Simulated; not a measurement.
# Ge2Rb2C6, r2SCAN: a self-consistent calculation at fixed positions

Program: an electronic-structure code (development build), plane waves with its own PAW datasets. The cell is disordered. It was generated, and needn't be a real material.

## Input

Lengths are in Å, energies in eV and positions fractional. Keys for the starting density, mixing and convergence are left out.

```yaml
crystal:
  lattice:
    - [5.453985, -0.549174, -0.526534]
    - [-0.217641, 5.140804, 0.288295]
    - [0.029996, -0.253601, 7.065469]
  atoms:
    - { symbol: Ge, position: [0.601588, 0.158133, 0.414562] }
    - { symbol: Ge, position: [0.803805, 0.46474, 0.853254] }
    - { symbol: Rb, position: [0.229379, 0.701274, 0.180609] }
    - { symbol: Rb, position: [0.129618, 0.015792, 0.665335] }
    - { symbol: C, position: [0.901284, 0.485056, 0.539131] }
    - { symbol: C, position: [0.761255, 0.967457, 0.166776] }
    - { symbol: C, position: [0.644619, 0.860709, 0.819816] }
    - { symbol: C, position: [0.638778, 0.726408, 0.499746] }
    - { symbol: C, position: [0.52715, 0.135079, 0.978559] }
    - { symbol: C, position: [0.379204, 0.550653, 0.76182] }
kpoints:
  mp_grid: { grid: [4, 4, 3], shift: [0.5, 0.0, 0.5] }
magnetization:
  spin_polarized: false
scf:
  occupations: { method: fermi_dirac, width: 0.0304 }
  lower_state_search: "off"
hamiltonian:
  pseudopotentials: { kind: paw }
  xc: r2scan
basis:
  ecutwfc: 500
```

## Result

- Free energy: -16647.2336 eV per cell, -1664.7234 eV per atom (its zero depends on the PAW datasets)
- Energy extrapolated to zero smearing: -16647.2229 eV per cell
- Valence electrons: 70
- k-points at the start of the run: 24
- Spin: not polarised

Electrons near each atom are the smooth valence density's integral over a sphere (radii in Å: Ge 1.40, Rb 1.40, C 1.06). The spheres may overlap, only waves up to 11 Å⁻¹ are summed, and the values aren't ionic charges.

| Atom | Electrons |
|---|---|
| Ge 1 | 12.66 |
| Ge 2 | 12.65 |
| Rb 3 | 7.49 |
| Rb 4 | 7.51 |
| C 5 | 3.26 |
| C 6 | 3.15 |
| C 7 | 3.23 |
| C 8 | 3.17 |
| C 9 | 3.22 |
| C 10 | 3.12 |

Long-wave Fourier components of the smooth valence density, as its integral over the cell times exp(-iG·r), in electrons:

| h k l | d, Å | Re | Im |
|---|---|---|---|
| 0 0 1 | 7.043 | -3.92 | 8.46 |
| 1 0 0 | 5.427 | -7.12 | 15.7 |
| 0 1 0 | 5.098 | 0.05 | -2.37 |
| 1 0 -1 | 4.489 | 8.67 | -7.55 |
| 0 1 1 | 4.144 | -7.53 | -3.68 |
| 1 0 1 | 4.131 | -0.36 | 5.81 |
| 0 1 -1 | 4.115 | -8.67 | 15.0 |
| 1 -1 0 | 4.019 | -17.0 | -9.54 |
| 1 -1 -1 | 3.599 | -7.27 | -8.22 |
| 0 0 2 | 3.521 | -1.55 | 10.6 |
| 1 1 0 | 3.472 | 1.09 | 0.76 |
| 1 -1 1 | 3.391 | 6.62 | 8.66 |
| 1 1 -1 | 3.178 | -18.5 | -2.40 |
| 1 0 -2 | 3.077 | 12.6 | 16.9 |

This state isn't known to be the ground state.
